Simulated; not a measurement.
# Co8Lu4, r2SCAN: a self-consistent calculation at fixed positions

Program: an electronic-structure code (development build), plane waves with its own PAW datasets. The cell is disordered. It was generated, and needn't be a real material.

## Input

Lengths are in Å, energies in eV and positions fractional. Keys for the starting density, mixing and convergence are left out.

```yaml
crystal:
  lattice:
    - [5.598839, 0.355634, -0.470201]
    - [0.114658, 6.565792, -0.121092]
    - [0.303234, 0.069703, 5.421578]
  atoms:
    - { symbol: Co, position: [0.288117, 0.526805, 0.926902] }
    - { symbol: Co, position: [0.036501, 0.247492, 0.084284] }
    - { symbol: Co, position: [0.101803, 0.304828, 0.675236] }
    - { symbol: Co, position: [0.558121, 0.64997, 0.256159] }
    - { symbol: Co, position: [0.645651, 0.3563, 0.054342] }
    - { symbol: Co, position: [0.263631, 0.441726, 0.332989] }
    - { symbol: Co, position: [0.909003, 0.575279, 0.465753] }
    - { symbol: Co, position: [0.956277, 0.714732, 0.07421] }
    - { symbol: Lu, position: [0.591959, 0.771188, 0.747335] }
    - { symbol: Lu, position: [0.440827, 0.032411, 0.176931] }
    - { symbol: Lu, position: [0.636646, 0.284682, 0.582219] }
    - { symbol: Lu, position: [0.012371, 0.956033, 0.463456] }
kpoints:
  mp_grid: { grid: [3, 3, 4], shift: [0.5, 0.5, 0.5] }
magnetization:
  spin_polarized: false
scf:
  occupations: { method: fermi_dirac }
  lower_state_search: "off"
hamiltonian:
  pseudopotentials: { kind: paw }
  xc: r2scan
basis:
  ecutwfc: 500
```

## Result

- Free energy: -100019.1301 eV per cell, -8334.9275 eV per atom (its zero depends on the PAW datasets)
- Energy extrapolated to zero smearing: -100018.7632 eV per cell
- Valence electrons: 236
- k-points at the start of the run: 18
- Spin: not polarised

Electrons near each atom are the smooth valence density's integral over a sphere (radii in Å: Co 1.39, Lu 1.40). The spheres may overlap, only waves up to 11 Å⁻¹ are summed, and the values aren't ionic charges.

| Atom | Electrons |
|---|---|
| Co 1 | 16.93 |
| Co 2 | 16.78 |
| Co 3 | 16.94 |
| Co 4 | 17.08 |
| Co 5 | 16.94 |
| Co 6 | 17.12 |
| Co 7 | 17.10 |
| Co 8 | 16.60 |
| Lu 9 | 23.09 |
| Lu 10 | 23.14 |
| Lu 11 | 23.19 |
| Lu 12 | 23.07 |

Long-wave Fourier components of the smooth valence density, as the integral over the cell of the density times exp(-iG·r), in electrons:

| h k l | d, Å | Re | Im |
|---|---|---|---|
| 0 1 0 | 6.546 | -30.2 | -8.81 |
| 1 0 0 | 5.609 | -4.84 | 6.19 |
| 0 0 1 | 5.428 | -5.86 | -23.3 |
| 1 1 0 | 4.443 | -12.1 | -2.99 |
| 0 1 -1 | 4.183 | -10.6 | 8.18 |
| 0 1 1 | 4.174 | -6.00 | -2.02 |
| 1 -1 0 | 4.096 | 15.8 | 6.23 |
| 1 0 -1 | 3.954 | -5.57 | -12.1 |
| 1 0 1 | 3.850 | -31.1 | -13.2 |
| 1 1 -1 | 3.477 | -16.0 | -6.47 |
| 1 1 1 | 3.400 | -4.81 | -0.39 |
| 1 -1 -1 | 3.299 | 13.9 | 11.8 |
| 0 2 0 | 3.273 | -14.6 | 10.9 |
| 1 -1 1 | 3.242 | -36.2 | 12.7 |

This state isn't known to be the ground state. Spin polarisation was switched off, and a magnetic state may lie much lower.
